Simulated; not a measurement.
# Ge2Hf2O8, PBE: a self-consistent calculation at fixed positions

Program: an electronic-structure code (development build), plane waves with its own PAW datasets. The cell is strained, with displaced atoms. It was generated, and needn't be a real material.

## Input

Lengths are in Å, energies in eV and positions fractional. Keys for the starting density, mixing and convergence are left out.

```yaml
crystal:
  lattice:
    - [-0.071875, 4.923281, -0.1338]
    - [4.678506, -0.071875, 0.013646]
    - [2.288585, 2.57014, -5.260511]
  atoms:
    - { symbol: Ge, position: [0.003812, 0.010906, 0.00327] }
    - { symbol: Ge, position: [0.742677, 0.228502, 0.518794] }
    - { symbol: Hf, position: [0.543954, 0.521348, 0.980844] }
    - { symbol: Hf, position: [0.303099, 0.747986, 0.441595] }
    - { symbol: O, position: [0.251158, 0.357376, 0.861417] }
    - { symbol: O, position: [0.085413, 0.17577, 0.355146] }
    - { symbol: O, position: [0.965359, 0.841718, 0.79062] }
    - { symbol: O, position: [0.56167, 0.502686, 0.315317] }
    - { symbol: O, position: [0.439726, 0.856817, 0.689221] }
    - { symbol: O, position: [0.643946, 0.134664, 0.156665] }
    - { symbol: O, position: [0.817875, 0.405674, 0.687266] }
    - { symbol: O, position: [0.154579, 0.735632, 0.174541] }
kpoints:
  mp_grid: { grid: [4, 4, 4], shift: [0.5, 0.5, 0.0] }
magnetization:
  spin_polarized: false
scf:
  occupations: { method: fermi_dirac }
  lower_state_search: "off"
hamiltonian:
  pseudopotentials: { kind: paw }
  xc: pbe
basis:
  ecutwfc: 420
```

## Result

- Free energy: -44577.9629 eV per cell, -3714.8302 eV per atom (its zero depends on the PAW datasets)
- Energy extrapolated to zero smearing: -44577.9629 eV per cell
- Valence electrons: 128
- k-points at the start of the run: 32
- Spin: not polarised

Electrons near each atom are the smooth valence density's integral over a sphere (radii in Å: Ge 1.40, Hf 1.40, O 0.95). The spheres may overlap, only waves up to 11 Å⁻¹ are summed, and the values aren't ionic charges.

| Atom | Electrons |
|---|---|
| Ge 1 | 14.76 |
| Ge 2 | 14.83 |
| Hf 3 | 24.52 |
| Hf 4 | 24.50 |
| O 5 | 5.87 |
| O 6 | 5.90 |
| O 7 | 5.78 |
| O 8 | 5.92 |
| O 9 | 5.77 |
| O 10 | 5.90 |
| O 11 | 5.91 |
| O 12 | 5.84 |

Long-wave Fourier components of the smooth valence density, as the integral over the cell of the density times exp(-iG·r), in electrons:

| h k l | d, Å | Re | Im |
|---|---|---|---|
| 0 0 1 | 5.194 | 2.16 | -3.20 |
| 1 0 1 | 4.541 | -10.6 | 12.8 |
| 1 0 0 | 4.352 | -14.3 | -5.37 |
| 0 1 0 | 4.272 | -9.55 | 9.80 |
| 0 1 1 | 4.258 | -5.28 | -7.93 |
| 1 -1 0 | 3.440 | -0.50 | 3.35 |
| 1 1 1 | 3.339 | 1.10 | -3.13 |
| 1 -1 1 | 2.925 | 50.1 | -3.30 |
| 1 0 2 | 2.907 | 6.99 | -3.20 |
| 1 1 2 | 2.853 | 46.0 | 0.12 |
| 1 -1 -1 | 2.815 | 44.9 | -14.1 |
| 0 1 -1 | 2.789 | -10.2 | -1.82 |
| 0 1 2 | 2.777 | -12.5 | -7.74 |
| 1 1 0 | 2.767 | 53.9 | -11.6 |

This state isn't known to be the ground state.
